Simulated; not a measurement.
# Ge2Mn6C2, PBE: a self-consistent calculation at fixed positions

Program: an electronic-structure code (development build), plane waves with its own PAW datasets. The cell matches entry 1534293 of the Crystallography Open Database, at 0.998 times its volume per atom.

## Input

Lengths are in Å, energies in eV and positions fractional. Keys for the starting density, mixing and convergence are left out.

```yaml
crystal:
  lattice:
    - [0.0, 5.376099, 0.0]
    - [5.376099, 0.0, 0.0]
    - [2.68805, 2.68805, -4.031075]
  atoms:
    - { symbol: Ge, position: [0.75, 0.25, 0.5] }
    - { symbol: Ge, position: [0.25, 0.75, 0.5] }
    - { symbol: Mn, position: [0.7, 0.2, 0.0] }
    - { symbol: Mn, position: [0.2, 0.3, 0.0] }
    - { symbol: Mn, position: [0.3, 0.8, 0.0] }
    - { symbol: Mn, position: [0.8, 0.7, 0.0] }
    - { symbol: C, position: [0.0, 0.0, 0.0] }
    - { symbol: C, position: [0.5, 0.5, 0.0] }
    - { symbol: Mn, position: [0.25, 0.25, 0.5] }
    - { symbol: Mn, position: [0.75, 0.75, 0.5] }
kpoints:
  mp_grid: { grid: [4, 4, 5], shift: [0.0, 0.0, 0.5] }
magnetization:
  spin_polarized: false
scf:
  occupations: { method: gaussian, width: 0.0216 }
  lower_state_search: "off"
hamiltonian:
  pseudopotentials: { kind: paw }
  xc: pbe
total_charge: -1
basis:
  ecutwfc: 420
```

## Result

- Free energy: -32468.4778 eV per cell, -3246.8478 eV per atom (its zero depends on the PAW datasets)
- Energy extrapolated to zero smearing: -32468.4753 eV per cell
- Valence electrons: 127
- k-points at the start of the run: 27
- Spin: not polarised

Electrons near each atom are the smooth valence density's integral over a sphere (radii in Å: Ge 1.40, Mn 1.40, C 1.06). The spheres may overlap, only waves up to 11 Å⁻¹ are summed, and the values aren't ionic charges.

| Atom | Electrons |
|---|---|
| Ge 1 | 13.23 |
| Ge 2 | 13.23 |
| Mn 3 | 15.23 |
| Mn 4 | 15.23 |
| Mn 5 | 15.23 |
| Mn 6 | 15.23 |
| C 7 | 4.25 |
| C 8 | 4.25 |
| Mn 9 | 15.08 |
| Mn 10 | 15.08 |

Long-wave Fourier components of the smooth valence density, as its integral over the cell times exp(-iG·r), in electrons:

| h k l | d, Å | Re | Im |
|---|---|---|---|
| 0 0 1 | 4.031 | 7.86 | 0.00 |
| 1 1 1 | 3.801 | 3.05 | 0.00 |
| 1 -1 0 | 3.801 | 3.05 | 0.00 |
| 1 1 2 | 2.766 | -0.90 | 0.00 |
| 1 -1 1 | 2.766 | -0.90 | 0.00 |
| 1 -1 -1 | 2.766 | -0.90 | 0.00 |
| 1 1 0 | 2.766 | -0.90 | 0.00 |
| 0 2 1 | 2.688 | 10.2 | 0.00 |
| 2 0 1 | 2.688 | 10.2 | 0.00 |
| 1 2 1 | 2.304 | 19.2 | 0.00 |
| 1 2 2 | 2.304 | 19.2 | 0.00 |
| 1 -2 -1 | 2.304 | -19.2 | 0.00 |
| 2 1 1 | 2.304 | -19.2 | 0.00 |
| 2 1 2 | 2.304 | -19.2 | 0.00 |

This state isn't known to be the ground state.
